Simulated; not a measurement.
# Er, PBE: a self-consistent calculation at fixed positions

Program: an electronic-structure code (development build), plane waves with its own PAW datasets. The cell is a known structure type with other elements put in, then strained and with its atoms displaced. It was generated, and needn't be a real material.

## Input

Lengths are in Å, energies in eV and positions fractional. Keys for the starting density, mixing and convergence are left out.

```yaml
crystal:
  lattice:
    - [0.012873, 2.389751, 2.244749]
    - [2.449625, -0.039074, 2.296696]
    - [2.476601, 2.468674, -0.06605]
  atoms:
    - { symbol: Er, position: [0.906622, 0.144494, 0.108518] }
kpoints:
  mp_grid: { grid: [7, 6, 6], shift: [0.0, 0.0, 0.5] }
magnetization:
  spin_polarized: false
scf:
  occupations: { method: fermi_dirac }
  lower_state_search: "off"
hamiltonian:
  pseudopotentials: { kind: paw }
  xc: pbe
basis:
  ecutwfc: 420
```

## Result

- Free energy: -12086.0457 eV per cell, -12086.0457 eV per atom (its zero depends on the PAW datasets)
- Energy extrapolated to zero smearing: -12085.7893 eV per cell
- Valence electrons: 22
- k-points at the start of the run: 126
- Spin: not polarised

Electrons near each atom are the smooth valence density's integral over a sphere (radii in Å: Er 1.40). The spheres may overlap, only waves up to 11 Å⁻¹ are summed, and the values aren't ionic charges.

| Atom | Electrons |
|---|---|
| Er 1 | 20.11 |

Long-wave Fourier components of the smooth valence density, as its integral over the cell times exp(-iG·r), in electrons:

| h k l | d, Å | Re | Im |
|---|---|---|---|
| 0 0 1 | 2.838 | 10.9 | -8.81 |
| 0 1 0 | 2.797 | 8.52 | -10.9 |
| 1 1 1 | 2.732 | 7.32 | -11.5 |
| 1 0 0 | 2.715 | 11.3 | 7.50 |
| 0 1 1 | 2.456 | -0.24 | -12.6 |
| 1 0 1 | 2.446 | 12.5 | -1.19 |
| 1 1 0 | 2.302 | 11.3 | -3.76 |
| 1 1 2 | 1.747 | -0.99 | -8.61 |
| 1 -1 0 | 1.720 | 0.64 | 8.43 |
| 0 1 -1 | 1.719 | 8.23 | -1.89 |
| 1 0 -1 | 1.684 | 2.43 | 7.81 |
| 1 2 1 | 1.675 | -2.70 | -7.64 |
| 2 1 1 | 1.636 | 7.14 | -3.16 |
| 1 0 2 | 1.496 | 4.75 | -4.67 |

This state isn't known to be the ground state.
